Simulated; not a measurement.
# Mn2P2Tb2, a composed functional: a self-consistent calculation at fixed positions

Program: an electronic-structure code (development build), plane waves with its own PAW datasets. The cell is a known structure type with other elements put in, at an estimated volume. It was generated, and needn't be a real material.

## Input

Lengths are in Å, energies in eV and positions fractional. Keys for the starting density, mixing and convergence are left out.

```yaml
crystal:
  lattice:
    - [4.625782, 0.0, 0.0]
    - [0.0, 4.625782, 0.0]
    - [0.0, 0.0, 6.667259]
  atoms:
    - { symbol: Mn, position: [0.0, 0.0, 0.0] }
    - { symbol: Mn, position: [0.5, 0.5, 0.0] }
    - { symbol: P, position: [0.0, 0.5, 0.7638] }
    - { symbol: P, position: [0.5, 0.0, 0.2362] }
    - { symbol: Tb, position: [0.0, 0.0, 0.5] }
    - { symbol: Tb, position: [0.5, 0.5, 0.5] }
kpoints:
  mp_grid: { grid: [4, 4, 3], shift: [0.5, 0.5, 0.5] }
magnetization:
  spin_polarized: false
scf:
  occupations: { method: cold, width: 0.091 }
  lower_state_search: "off"
hamiltonian:
  pseudopotentials: { kind: paw }
  xc: { exchange: rpw86, correlation: lda }
basis:
  ecutwfc: 420
```

## Result

- Free energy: -29623.7414 eV per cell, -4937.2902 eV per atom (its zero depends on the PAW datasets)
- Energy extrapolated to zero smearing: -29623.7218 eV per cell
- Valence electrons: 78
- k-points at the start of the run: 6
- Spin: not polarised

Electrons near each atom are the smooth valence density's integral over a sphere (radii in Å: Mn 1.40, P 1.39, Tb 1.40). The spheres may overlap, only waves up to 11 Å⁻¹ are summed, and the values aren't ionic charges.

| Atom | Electrons |
|---|---|
| Mn 1 | 13.97 |
| Mn 2 | 13.97 |
| P 3 | 4.53 |
| P 4 | 4.53 |
| Tb 5 | 16.99 |
| Tb 6 | 16.99 |

Long-wave Fourier components of the smooth valence density, as its integral over the cell times exp(-iG·r), in electrons:

| h k l | d, Å | Re | Im |
|---|---|---|---|
| 0 0 1 | 6.667 | -5.22 | 0.00 |
| 0 1 1 | 3.801 | 0.00 | -5.54 |
| 0 1 -1 | 3.801 | 0.00 | 5.54 |
| 1 0 1 | 3.801 | 0.00 | 5.54 |
| 1 0 -1 | 3.801 | 0.00 | -5.54 |
| 0 0 2 | 3.334 | 42.8 | 0.00 |
| 1 1 0 | 3.271 | 42.4 | 0.00 |
| 1 -1 0 | 3.271 | 42.4 | 0.00 |
| 1 1 1 | 2.937 | -2.69 | 0.00 |
| 1 1 -1 | 2.937 | -2.69 | 0.00 |
| 1 -1 1 | 2.937 | -2.69 | 0.00 |
| 1 -1 -1 | 2.937 | -2.69 | 0.00 |
| 0 1 2 | 2.704 | 0.00 | -0.24 |
| 0 1 -2 | 2.704 | 0.00 | 0.24 |

A later search on this cell and these settings reached a state 50 meV per atom lower, so the state above isn't the ground state.
